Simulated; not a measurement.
# Br8Pb4, a composed functional: a self-consistent calculation at fixed positions

Program: an electronic-structure code (development build), plane waves with its own PAW datasets. The cell matches entry 1530324 of the Crystallography Open Database, at 1.010 times its volume per atom.

## Input

Lengths are in Å, energies in eV and positions fractional. Keys for the starting density, mixing and convergence are left out.

```yaml
crystal:
  lattice:
    - [8.08709887, 0.0, 0.0]
    - [0.0, 9.57326259, 0.0]
    - [0.0, 0.0, 4.74839845]
  atoms:
    - { symbol: Br, position: [0.8576, 0.0778, 0.25] }
    - { symbol: Br, position: [0.1424, 0.9222, 0.75] }
    - { symbol: Br, position: [0.3576, 0.4222, 0.25] }
    - { symbol: Br, position: [0.6424, 0.5778, 0.75] }
    - { symbol: Br, position: [0.4807, 0.8376, 0.25] }
    - { symbol: Br, position: [0.5193, 0.1624, 0.75] }
    - { symbol: Br, position: [0.9807, 0.6624, 0.25] }
    - { symbol: Br, position: [0.0193, 0.3376, 0.75] }
    - { symbol: Pb, position: [0.2657, 0.0884, 0.25] }
    - { symbol: Pb, position: [0.7343, 0.9116, 0.75] }
    - { symbol: Pb, position: [0.7657, 0.4116, 0.25] }
    - { symbol: Pb, position: [0.2343, 0.5884, 0.75] }
kpoints:
  mp_grid: { grid: [3, 2, 4], shift: [0.0, 0.0, 0.0] }
magnetization:
  spin_polarized: false
scf:
  occupations: { method: fermi_dirac }
hamiltonian:
  pseudopotentials: { kind: paw }
  xc:
    exchange: { pbe: { weight: 1.0, kappa: 0.828, mu: 0.2293 } }
    correlation: { lda: 1.0 }
basis:
  ecutwfc: 420
```

## Result

- Free energy: -70722.8977 eV per cell, -5893.5748 eV per atom (its zero depends on the PAW datasets)
- Energy extrapolated to zero smearing: -70722.8977 eV per cell
- Valence electrons: 112
- k-points at the start of the run: 12
- Spin: not polarised

Electrons near each atom are the smooth valence density's integral over a sphere (radii in Å: Br 1.40, Pb 1.40). The spheres may overlap, only waves up to 11 Å⁻¹ are summed, and the values aren't ionic charges.

| Atom | Electrons |
|---|---|
| Br 1 | 6.12 |
| Br 2 | 6.12 |
| Br 3 | 6.12 |
| Br 4 | 6.12 |
| Br 5 | 6.10 |
| Br 6 | 6.10 |
| Br 7 | 6.10 |
| Br 8 | 6.10 |
| Pb 9 | 11.77 |
| Pb 10 | 11.77 |
| Pb 11 | 11.77 |
| Pb 12 | 11.77 |

Long-wave Fourier components of the smooth valence density, as its integral over the cell times exp(-iG·r), in electrons:

| h k l | d, Å | Re | Im |
|---|---|---|---|
| 1 1 0 | 6.178 | -3.13 | 0.00 |
| 1 -1 0 | 6.178 | -3.13 | 0.00 |
| 0 2 0 | 4.787 | 20.6 | 0.00 |
| 0 1 1 | 4.254 | -13.6 | 0.00 |
| 0 1 -1 | 4.254 | 13.6 | 0.00 |
| 1 2 0 | 4.119 | -20.6 | 0.00 |
| 1 -2 0 | 4.119 | 20.6 | 0.00 |
| 2 0 0 | 4.043 | -23.9 | 0.00 |
| 1 1 1 | 3.765 | -20.2 | 0.00 |
| 1 1 -1 | 3.765 | 20.2 | 0.00 |
| 1 -1 1 | 3.765 | -20.2 | 0.00 |
| 1 -1 -1 | 3.765 | 20.2 | 0.00 |
| 2 1 0 | 3.725 | 7.75 | 0.00 |
| 2 -1 0 | 3.725 | -7.75 | 0.00 |

This state isn't known to be the ground state.
